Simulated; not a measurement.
# Er2Ni2Si4, PBE +U with spin-orbit coupling: a self-consistent calculation at fixed positions

Program: an electronic-structure code (development build), plane waves with its own PAW datasets. The cell matches entry 2207923 of the Crystallography Open Database, at 1.039 times its volume per atom.

## Input

Lengths are in Å, energies in eV and positions fractional. Keys for the starting density, mixing and convergence are left out.

```yaml
crystal:
  lattice:
    - [1.99631203, 8.35632526, 0.0]
    - [1.99631203, -8.35632526, 0.0]
    - [0.0, 0.0, -3.9820913]
  atoms:
    - { symbol: Er, position: [0.10553, 0.89447, 0.75], spin: 3, spin_axis: [-0.01468, 0.95074, 0.30963] }
    - { symbol: Er, position: [0.89447, 0.10553, 0.25], spin: 3, spin_axis: [0.66897, 0.49115, -0.5579] }
    - { symbol: Ni, position: [0.32389, 0.67611, 0.75], spin: 2, spin_axis: [-0.15823, -0.96105, 0.22659] }
    - { symbol: Ni, position: [0.67611, 0.32389, 0.25], spin: 2, spin_axis: [0.55174, 0.78247, -0.28865] }
    - { symbol: Si, position: [0.46055, 0.53945, 0.75] }
    - { symbol: Si, position: [0.53945, 0.46055, 0.25] }
    - { symbol: Si, position: [0.74973, 0.25027, 0.75] }
    - { symbol: Si, position: [0.25027, 0.74973, 0.25] }
kpoints:
  mp_grid: { grid: [5, 5, 5], shift: [0.0, 0.0, 0.5] }
magnetization:
  noncollinear: true
  spin_orbit: true
scf:
  occupations: { method: gaussian, width: 0.0143 }
hamiltonian:
  pseudopotentials: { kind: paw_fr }
  xc: pbe
  hubbard:
    projectors: all-electron-ortho-atomic
    sites: [{ species: Ni, l: d, u: 2.93, j: 0.93 }]
basis:
  ecutwfc: 420
```

## Result

- Free energy: -38430.2978 eV per cell, -4803.7872 eV per atom (its zero depends on the PAW datasets)
- Energy extrapolated to zero smearing: -38430.2972 eV per cell
- Valence electrons: 96
- k-points at the start of the run: 125
- Spin: spinor wavefunctions
- Total spin moment of the cell: about (2.9, 0.0, -0.3) μB

Electrons near each atom are the smooth valence density's integral over a sphere (radii in Å: Er 1.40, Ni 1.38, Si 1.40). The spheres may overlap, only waves up to 11 Å⁻¹ are summed, and the values aren't ionic charges. The spin moments are the program's own, under a smooth weight round each atom that overlaps its neighbours', so an atom can show some of a neighbour's spin and they needn't add up to the total.

| Atom | Electrons | Spin moment (x, y, z), μB |
|---|---|---|
| Er 1 | 19.93 | 1.40, 1.71, -0.18 |
| Er 2 | 19.93 | 1.44, -1.68, -0.14 |
| Ni 3 | 18.17 | 0.00, 0.00, 0.00 |
| Ni 4 | 18.17 | 0.01, 0.00, 0.00 |
| Si 5 | 3.56 | -0.01, 0.00, 0.00 |
| Si 6 | 3.56 | -0.01, 0.00, 0.00 |
| Si 7 | 3.58 | 0.00, 0.00, 0.00 |
| Si 8 | 3.58 | 0.00, 0.00, 0.00 |

Eigenvalues of the Hubbard occupation matrices (spin and orbital together):

- Ni 3 3d: 0.85 0.85 0.88 0.89 0.90 0.90 0.90 0.91 0.93 0.93
- Ni 4 3d: 0.85 0.85 0.88 0.89 0.90 0.90 0.90 0.91 0.93 0.93

Long-wave Fourier components of the smooth valence density, as its integral over the cell times exp(-iG·r), in electrons:

| h k l | d, Å | Re | Im |
|---|---|---|---|
| 1 -1 0 | 8.356 | -11.6 | 0.00 |
| 2 -2 0 | 4.178 | -32.8 | 0.00 |
| 1 0 0 | 3.883 | 9.07 | 0.00 |
| 0 1 0 | 3.883 | 9.07 | 0.00 |
| 1 -1 1 | 3.595 | 5.89 | 0.00 |
| 1 -1 -1 | 3.595 | -5.89 | 0.00 |
| 2 -1 0 | 3.245 | 13.7 | 0.00 |
| 1 -2 0 | 3.245 | 13.7 | 0.00 |
| 2 -2 1 | 2.883 | 37.3 | 0.00 |
| 2 -2 -1 | 2.883 | -37.3 | 0.00 |
| 3 -3 0 | 2.785 | 4.83 | 0.00 |
| 1 0 1 | 2.780 | 39.0 | 0.00 |
| 1 0 -1 | 2.780 | -39.0 | 0.00 |
| 0 1 1 | 2.780 | -39.0 | 0.00 |

This state isn't known to be the ground state. An open f shell has many self-consistent states, and a run often ends in a higher one.
